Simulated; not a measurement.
# Sb2Te2, PBE: a self-consistent calculation at fixed positions

Program: an electronic-structure code (development build), plane waves with its own PAW datasets. The cell is a crystal's, with a point defect. It was generated, and needn't be a real material.

## Input

Lengths are in Å, energies in eV and positions fractional. Keys for the starting density, mixing and convergence are left out.

```yaml
crystal:
  lattice:
    - [2.069631, 3.501351, -0.021584]
    - [-2.128139, 3.535131, -0.050889]
    - [0.089329, -2.445195, 10.323856]
  atoms:
    - { symbol: Sb, position: [0.390792, 0.452021, 0.1964] }
    - { symbol: Sb, position: [0.53099, 0.619154, 0.783377] }
    - { symbol: Te, position: [0.767205, 0.858127, 0.372139] }
    - { symbol: Te, position: [0.248338, 0.239127, 0.646699] }
kpoints:
  mp_grid: { grid: [5, 5, 2], shift: [0.0, 0.0, 0.0] }
magnetization:
  spin_polarized: false
scf:
  occupations: { method: fermi_dirac }
  lower_state_search: "off"
hamiltonian:
  pseudopotentials: { kind: paw }
  xc: pbe
basis:
  ecutwfc: 420
```

## Result

- Free energy: -26927.0987 eV per cell, -6731.7747 eV per atom (its zero depends on the PAW datasets)
- Energy extrapolated to zero smearing: -26927.0539 eV per cell
- Valence electrons: 62
- k-points at the start of the run: 26
- Spin: not polarised

Electrons near each atom are the smooth valence density's integral over a sphere (radii in Å: Sb 1.40, Te 1.40). The spheres may overlap, only waves up to 11 Å⁻¹ are summed, and the values aren't ionic charges.

| Atom | Electrons |
|---|---|
| Sb 1 | 12.89 |
| Sb 2 | 13.20 |
| Te 3 | 14.00 |
| Te 4 | 14.23 |

Long-wave Fourier components of the smooth valence density, as its integral over the cell times exp(-iG·r), in electrons:

| h k l | d, Å | Re | Im |
|---|---|---|---|
| 0 0 1 | 10.297 | -12.0 | 1.65 |
| 0 0 2 | 5.149 | -24.5 | -2.12 |
| 0 1 0 | 3.596 | -9.55 | 1.52 |
| 1 0 0 | 3.556 | -16.3 | -4.43 |
| 0 1 -1 | 3.551 | -14.7 | 3.60 |
| 1 1 -1 | 3.503 | -7.13 | -1.19 |
| 1 0 -1 | 3.486 | -13.5 | 0.50 |
| 0 0 3 | 3.433 | 3.45 | -5.84 |
| 1 1 0 | 3.415 | -6.59 | 6.73 |
| 0 1 1 | 3.258 | -4.51 | -1.24 |
| 1 0 1 | 3.249 | 2.61 | -5.32 |
| 1 1 -2 | 3.225 | -6.28 | -0.79 |
| 0 1 -2 | 3.160 | 33.9 | -9.45 |
| 1 0 -2 | 3.095 | 36.6 | 3.46 |

This state isn't known to be the ground state.
